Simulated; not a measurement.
# O6Ti2Hg2, PBE: a self-consistent calculation at fixed positions

Program: an electronic-structure code (development build), plane waves with its own PAW datasets. The cell is strained, with displaced atoms. It was generated, and needn't be a real material.

## Input

Lengths are in Å, energies in eV and positions fractional. Keys for the starting density, mixing and convergence are left out.

```yaml
crystal:
  lattice:
    - [2.556735, 4.416003, 0.005443]
    - [-2.727389, 4.51453, 0.059145]
    - [-2.715784, 1.569124, 4.390556]
  atoms:
    - { symbol: O, position: [0.653002, 0.112005, 0.743967] }
    - { symbol: O, position: [0.277414, 0.911873, 0.734095] }
    - { symbol: O, position: [0.834106, 0.513247, 0.73596] }
    - { symbol: O, position: [0.750479, 0.077462, 0.263197] }
    - { symbol: O, position: [0.353339, 0.892165, 0.231396] }
    - { symbol: O, position: [0.164487, 0.485021, 0.24928] }
    - { symbol: Ti, position: [0.007772, 0.958297, 0.023694] }
    - { symbol: Ti, position: [0.51855, 0.033537, 0.514065] }
    - { symbol: Hg, position: [0.269856, 0.496837, 0.730022] }
    - { symbol: Hg, position: [0.767289, 0.50596, 0.268445] }
kpoints:
  mp_grid: { grid: [4, 5, 4], shift: [0.5, 0.0, 0.5] }
magnetization:
  spin_polarized: false
scf:
  occupations: { method: fermi_dirac }
  lower_state_search: "off"
hamiltonian:
  pseudopotentials: { kind: paw }
  xc: pbe
basis:
  ecutwfc: 420
```

## Result

- Free energy: -36031.0067 eV per cell, -3603.1007 eV per atom (its zero depends on the PAW datasets)
- Energy extrapolated to zero smearing: -36031.0067 eV per cell
- Valence electrons: 100
- k-points at the start of the run: 40
- Spin: not polarised

Electrons near each atom are the smooth valence density's integral over a sphere (radii in Å: O 0.95, Ti 1.40, Hg 1.40). The spheres may overlap, only waves up to 11 Å⁻¹ are summed, and the values aren't ionic charges.

| Atom | Electrons |
|---|---|
| O 1 | 5.95 |
| O 2 | 5.75 |
| O 3 | 5.69 |
| O 4 | 5.79 |
| O 5 | 5.75 |
| O 6 | 5.92 |
| Ti 7 | 12.29 |
| Ti 8 | 13.19 |
| Hg 9 | 18.78 |
| Hg 10 | 18.88 |

Long-wave Fourier components of the smooth valence density, as its integral over the cell times exp(-iG·r), in electrons:

| h k l | d, Å | Re | Im |
|---|---|---|---|
| 0 1 1 | 4.391 | 5.44 | 3.75 |
| 0 0 1 | 4.352 | -4.84 | -0.50 |
| 1 0 0 | 4.217 | -1.94 | 0.85 |
| 1 1 0 | 4.205 | -1.43 | 4.37 |
| 0 1 0 | 3.728 | -6.34 | 0.85 |
| 1 1 1 | 3.708 | -5.41 | 0.16 |
| 1 0 -1 | 3.707 | -5.54 | 3.85 |
| 0 1 2 | 2.698 | 30.5 | -3.10 |
| 1 -1 -1 | 2.640 | 22.9 | -1.33 |
| 1 2 1 | 2.635 | 25.0 | -5.18 |
| 1 0 1 | 2.624 | 28.6 | -6.45 |
| 1 1 -1 | 2.617 | 27.9 | -2.26 |
| 2 1 0 | 2.551 | 21.9 | -5.42 |
| 1 -1 -2 | 2.278 | 10.6 | -3.20 |

This state isn't known to be the ground state.
